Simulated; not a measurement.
# S6Li7SbAs, r2SCAN: a self-consistent calculation at fixed positions

Program: an electronic-structure code (development build), plane waves with its own PAW datasets. The cell is a crystal's, with a point defect. It was generated, and needn't be a real material.

## Input

Lengths are in Å, energies in eV and positions fractional. Keys for the starting density, mixing and convergence are left out.

```yaml
crystal:
  lattice:
    - [6.35455, -0.077178, -0.042183]
    - [-3.244114, 5.739764, 0.12793]
    - [0.005231, -3.685762, 5.885159]
  atoms:
    - { symbol: S, position: [0.408434, 0.20527, 0.242869] }
    - { symbol: S, position: [0.054473, 0.441274, 0.234387] }
    - { symbol: S, position: [0.800076, 0.83873, 0.242616] }
    - { symbol: Li, position: [0.433191, 0.57746, 0.329836] }
    - { symbol: Li, position: [0.755116, 0.198435, 0.335601] }
    - { symbol: Li, position: [0.128181, 0.887306, 0.318882] }
    - { symbol: S, position: [0.908015, 0.516645, 0.752917] }
    - { symbol: S, position: [0.247273, 0.127038, 0.749466] }
    - { symbol: S, position: [0.638512, 0.867733, 0.769672] }
    - { symbol: Li, position: [0.528837, 0.450042, 0.663087] }
    - { symbol: Li, position: [0.229428, 0.749617, 0.665434] }
    - { symbol: Li, position: [0.917278, 0.134512, 0.67034] }
    - { symbol: Li, position: [0.658684, 0.312952, 5.8e-05] }
    - { symbol: Sb, position: [0.989126, 0.988979, 0.995001] }
    - { symbol: As, position: [0.345533, 0.641605, 0.009057] }
kpoints:
  mp_grid: { grid: [4, 4, 3], shift: [0.5, 0.0, 0.0] }
magnetization:
  spin_polarized: true
scf:
  occupations: { method: methfessel_paxton, width: 0.0254 }
hamiltonian:
  pseudopotentials: { kind: paw }
  xc: r2scan
total_charge: -1
basis:
  ecutwfc: 500
```

## Result

- Free energy: -18235.6589 eV per cell, -1215.7106 eV per atom (its zero depends on the PAW datasets)
- Energy extrapolated to zero smearing: -18235.6589 eV per cell
- Valence electrons: 88
- k-points at the start of the run: 24
- Spin: collinear
- Total spin moment of the cell: about 0.0 μB

Electrons near each atom are the smooth valence density's integral over a sphere (radii in Å: S 1.32, Li 1.40, Sb 1.40, As 1.40). The spheres may overlap, only waves up to 11 Å⁻¹ are summed, and the values aren't ionic charges. The spin moments are the program's own, from other spheres that don't overlap.

| Atom | Electrons | Spin moment, μB |
|---|---|---|
| S 1 | 5.63 | -0.04 |
| S 2 | 5.62 | 0.03 |
| S 3 | 5.65 | 0.03 |
| Li 4 | 3.61 | 0.00 |
| Li 5 | 3.36 | 0.01 |
| Li 6 | 3.57 | 0.00 |
| S 7 | 5.56 | 0.01 |
| S 8 | 5.60 | -0.05 |
| S 9 | 5.72 | 0.03 |
| Li 10 | 3.39 | 0.00 |
| Li 11 | 3.46 | -0.01 |
| Li 12 | 3.45 | 0.00 |
| Li 13 | 2.92 | 0.00 |
| Sb 14 | 13.56 | -0.01 |
| As 15 | 13.95 | -0.01 |

Long-wave Fourier components of the smooth valence density, as its integral over the cell times exp(-iG·r), in electrons:

| h k l | d, Å | Re | Im |
|---|---|---|---|
| 0 0 1 | 5.953 | 22.7 | -0.50 |
| 1 -1 0 | 5.394 | 9.56 | 9.69 |
| 0 1 -1 | 5.369 | 5.17 | 6.77 |
| 1 0 0 | 5.262 | 5.97 | -7.19 |
| 0 1 0 | 4.887 | 3.84 | 7.08 |
| 1 -1 1 | 4.685 | 8.08 | 9.37 |
| 1 0 -1 | 4.664 | 5.01 | -7.17 |
| 1 -1 -1 | 3.544 | 4.77 | 9.11 |
| 1 0 1 | 3.477 | 1.67 | -5.61 |
| 0 1 -2 | 3.451 | 1.20 | 5.25 |
| 1 -2 1 | 3.294 | 6.69 | -4.48 |
| 1 1 -1 | 3.227 | 7.23 | 3.56 |
| 2 -1 0 | 3.176 | 7.05 | -1.97 |
| 0 1 1 | 3.079 | 1.36 | 8.15 |

This state isn't known to be the ground state.
